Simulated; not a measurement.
# KLu2Se6, a composed functional: a self-consistent calculation at fixed positions

Program: an electronic-structure code (development build), plane waves with its own PAW datasets. The cell is a known structure type with other elements put in, at an estimated volume. It was generated, and needn't be a real material.

## Input

Lengths are in Å, energies in eV and positions fractional. Keys for the starting density, mixing and convergence are left out.

```yaml
crystal:
  lattice:
    - [0.0, 5.566875, 0.0]
    - [4.068303, 0.0, 0.0]
    - [2.034151, 2.783438, -10.860697]
  atoms:
    - { symbol: K, position: [0.0, 0.0, 0.0] }
    - { symbol: Lu, position: [0.32085, 0.82085, 0.3583] }
    - { symbol: Lu, position: [0.67915, 0.17915, 0.6417] }
    - { symbol: Se, position: [0.2264, 0.2264, 0.5472] }
    - { symbol: Se, position: [0.7736, 0.7736, 0.4528] }
    - { symbol: Se, position: [0.6378, 0.39514, 0.20972] }
    - { symbol: Se, position: [0.15248, 0.39514, 0.20972] }
    - { symbol: Se, position: [0.3622, 0.60486, 0.79028] }
    - { symbol: Se, position: [0.84752, 0.60486, 0.79028] }
kpoints:
  mp_grid: { grid: [4, 5, 2], shift: [0.0, 0.0, 0.0] }
magnetization:
  spin_polarized: false
scf:
  occupations: { method: fermi_dirac }
  lower_state_search: "off"
hamiltonian:
  pseudopotentials: { kind: paw }
  xc: { exchange: rpbe, correlation: pbe }
basis:
  ecutwfc: 420
```

## Result

- Free energy: -63892.2512 eV per cell, -7099.1390 eV per atom (its zero depends on the PAW datasets)
- Energy extrapolated to zero smearing: -63892.1408 eV per cell
- Valence electrons: 155
- k-points at the start of the run: 22
- Spin: not polarised

Electrons near each atom are the smooth valence density's integral over a sphere (radii in Å: K 1.40, Lu 1.40, Se 1.40). The spheres may overlap, only waves up to 11 Å⁻¹ are summed, and the values aren't ionic charges.

| Atom | Electrons |
|---|---|
| K 1 | 7.82 |
| Lu 2 | 22.75 |
| Lu 3 | 22.75 |
| Se 4 | 14.99 |
| Se 5 | 14.99 |
| Se 6 | 14.92 |
| Se 7 | 14.92 |
| Se 8 | 14.92 |
| Se 9 | 14.92 |

Long-wave Fourier components of the smooth valence density, as its integral over the cell times exp(-iG·r), in electrons:

| h k l | d, Å | Re | Im |
|---|---|---|---|
| 0 0 1 | 10.861 | -36.0 | 0.00 |
| 0 0 2 | 5.430 | -27.6 | 0.00 |
| 1 0 1 | 5.393 | -9.37 | 0.00 |
| 1 0 0 | 5.393 | -9.37 | 0.00 |
| 1 0 2 | 4.413 | 35.8 | 0.00 |
| 1 0 -1 | 4.413 | 35.8 | 0.00 |
| 0 1 0 | 3.999 | -13.2 | 0.00 |
| 0 1 1 | 3.999 | -13.2 | 0.00 |
| 0 0 3 | 3.620 | -9.07 | 0.00 |
| 0 1 2 | 3.547 | -22.1 | 0.00 |
| 0 1 -1 | 3.547 | -22.1 | 0.00 |
| 1 0 3 | 3.425 | -5.47 | 0.00 |
| 1 0 -2 | 3.425 | -5.47 | 0.00 |
| 1 1 1 | 3.285 | -5.24 | 0.00 |

This state isn't known to be the ground state.
